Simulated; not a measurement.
# In4S4, r2SCAN: a self-consistent calculation at fixed positions

Program: an electronic-structure code (development build), plane waves with its own PAW datasets. The cell is a slab in vacuum. It was generated, and needn't be a real material.

## Input

Lengths are in Å, energies in eV and positions fractional. Keys for the starting density, mixing and convergence are left out.

```yaml
crystal:
  lattice:
    - [10.730616, 0.0, 0.0]
    - [0.115934, 5.979485, 0.0]
    - [0.0, 0.0, 17.97272278]
  atoms:
    - { symbol: In, position: [0.118926, 0.809599, 0.52486863] }
    - { symbol: In, position: [0.890019, 0.671356, 0.47293892] }
    - { symbol: In, position: [0.402724, 0.356282, 0.52706109] }
    - { symbol: In, position: [0.611884, 0.199499, 0.48777961] }
    - { symbol: S, position: [0.347242, 0.840259, 0.51238598] }
    - { symbol: S, position: [0.648808, 0.788323, 0.50611731] }
    - { symbol: S, position: [0.164687, 0.237368, 0.50058671] }
    - { symbol: S, position: [0.867615, 0.217248, 0.50980164] }
kpoints:
  mp_grid: { grid: [2, 3, 1], shift: [0.5, 0.0, 0.0] }
magnetization:
  spin_polarized: false
scf:
  occupations: { method: fermi_dirac, width: 0.0507 }
  lower_state_search: "off"
hamiltonian:
  pseudopotentials: { kind: paw }
  xc: r2scan
efield:
  axis: 3
  dipole_correction: true
basis:
  ecutwfc: 500
```

## Result

- Free energy: -26068.9723 eV per cell, -3258.6215 eV per atom (its zero depends on the PAW datasets)
- Energy extrapolated to zero smearing: -26068.9685 eV per cell
- Valence electrons: 76
- k-points at the start of the run: 3
- Spin: not polarised

Electrons near each atom are the smooth valence density's integral over a sphere (radii in Å: In 1.40, S 1.32). The spheres may overlap, only waves up to 11 Å⁻¹ are summed, and the values aren't ionic charges.

| Atom | Electrons |
|---|---|
| In 1 | 11.34 |
| In 2 | 11.23 |
| In 3 | 11.32 |
| In 4 | 11.40 |
| S 5 | 5.14 |
| S 6 | 5.16 |
| S 7 | 5.12 |
| S 8 | 5.06 |

Long-wave Fourier components of the smooth valence density, as its integral over the cell times exp(-iG·r), in electrons:

| h k l | d, Å | Re | Im |
|---|---|---|---|
| 0 0 1 | 17.973 | -73.9 | 2.09 |
| 1 0 0 | 10.729 | -0.83 | -0.40 |
| 1 0 1 | 9.212 | 5.04 | -0.95 |
| 1 0 -1 | 9.212 | -3.27 | 1.59 |
| 0 0 2 | 8.986 | 68.0 | -3.87 |
| 1 0 2 | 6.889 | -8.87 | 2.28 |
| 1 0 -2 | 6.889 | 6.82 | -2.45 |
| 0 0 3 | 5.991 | -59.3 | 5.12 |
| 0 1 0 | 5.979 | 0.78 | -0.01 |
| 0 1 1 | 5.674 | -0.32 | 0.49 |
| 0 1 -1 | 5.674 | -1.29 | -0.27 |
| 2 0 0 | 5.364 | 2.20 | -0.17 |
| 1 1 0 | 5.267 | 1.88 | 16.9 |
| 1 0 3 | 5.231 | 12.0 | -3.41 |

This state isn't known to be the ground state.
